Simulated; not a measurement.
# O6F2Rb6P2, a composed functional: a self-consistent calculation at fixed positions

Program: an electronic-structure code (development build), plane waves with its own PAW datasets. The cell is a known structure type with other elements put in, at an estimated volume. It was generated, and needn't be a real material.

## Input

Lengths are in Å, energies in eV and positions fractional. Keys for the starting density, mixing and convergence are left out.

```yaml
crystal:
  lattice:
    - [3.939721, 2.274601, 5.892575]
    - [-3.939721, 2.274601, 5.892575]
    - [0.0, -4.549202, 5.892575]
  atoms:
    - { symbol: O, position: [0.9163, 0.75, 0.5837] }
    - { symbol: O, position: [0.5837, 0.9163, 0.75] }
    - { symbol: O, position: [0.75, 0.5837, 0.9163] }
    - { symbol: O, position: [0.0837, 0.25, 0.4163] }
    - { symbol: O, position: [0.4163, 0.0837, 0.25] }
    - { symbol: O, position: [0.25, 0.4163, 0.0837] }
    - { symbol: F, position: [0.0, 0.0, 0.0] }
    - { symbol: F, position: [0.5, 0.5, 0.5] }
    - { symbol: Rb, position: [0.318, 0.75, 0.182] }
    - { symbol: Rb, position: [0.182, 0.318, 0.75] }
    - { symbol: Rb, position: [0.75, 0.182, 0.318] }
    - { symbol: Rb, position: [0.682, 0.25, 0.818] }
    - { symbol: Rb, position: [0.818, 0.682, 0.25] }
    - { symbol: Rb, position: [0.25, 0.818, 0.682] }
    - { symbol: P, position: [0.75, 0.75, 0.75] }
    - { symbol: P, position: [0.25, 0.25, 0.25] }
kpoints:
  mp_grid: { grid: [3, 3, 3], shift: [0.5, 0.5, 0.5] }
magnetization:
  spin_polarized: false
scf:
  occupations: { method: fermi_dirac, width: 0.0226 }
  lower_state_search: "off"
hamiltonian:
  pseudopotentials: { kind: paw }
  xc:
    exchange: { pbe: { weight: 1.0, kappa: 0.879, mu: 0.251 } }
    correlation: lyp
basis:
  ecutwfc: 420
```

## Result

- Free energy: -26293.9668 eV per cell, -1643.3729 eV per atom (its zero depends on the PAW datasets)
- Energy extrapolated to zero smearing: -26293.9586 eV per cell
- Valence electrons: 114
- k-points at the start of the run: 6
- Spin: not polarised

Electrons near each atom are the smooth valence density's integral over a sphere (radii in Å: O 0.95, F 0.96, Rb 1.40, P 1.39). The spheres may overlap, only waves up to 11 Å⁻¹ are summed, and the values aren't ionic charges.

| Atom | Electrons |
|---|---|
| O 1 | 6.15 |
| O 2 | 6.15 |
| O 3 | 6.15 |
| O 4 | 6.15 |
| O 5 | 6.15 |
| O 6 | 6.15 |
| F 7 | 6.69 |
| F 8 | 6.69 |
| Rb 9 | 7.48 |
| Rb 10 | 7.48 |
| Rb 11 | 7.48 |
| Rb 12 | 7.48 |
| Rb 13 | 7.48 |
| Rb 14 | 7.48 |
| P 15 | 12.54 |
| P 16 | 12.54 |

Long-wave Fourier components of the smooth valence density, as its integral over the cell times exp(-iG·r), in electrons:

| h k l | d, Å | Re | Im |
|---|---|---|---|
| 0 1 1 | 5.401 | -4.89 | 0.00 |
| 1 0 1 | 5.401 | -4.89 | 0.00 |
| 1 1 0 | 5.401 | -4.89 | 0.00 |
| 1 -1 0 | 3.940 | 10.0 | 0.00 |
| 1 0 -1 | 3.940 | 10.0 | 0.00 |
| 0 1 -1 | 3.940 | 10.0 | 0.00 |
| 2 1 1 | 3.709 | 28.6 | 0.00 |
| 1 2 1 | 3.709 | 28.6 | 0.00 |
| 1 1 2 | 3.709 | 28.6 | 0.00 |
| 2 0 1 | 3.275 | 6.37 | 0.00 |
| 2 1 0 | 3.275 | -6.37 | 0.00 |
| 0 2 1 | 3.275 | -6.37 | 0.00 |
| 1 2 0 | 3.275 | 6.37 | 0.00 |
| 0 1 2 | 3.275 | 6.37 | 0.00 |

This state isn't known to be the ground state.
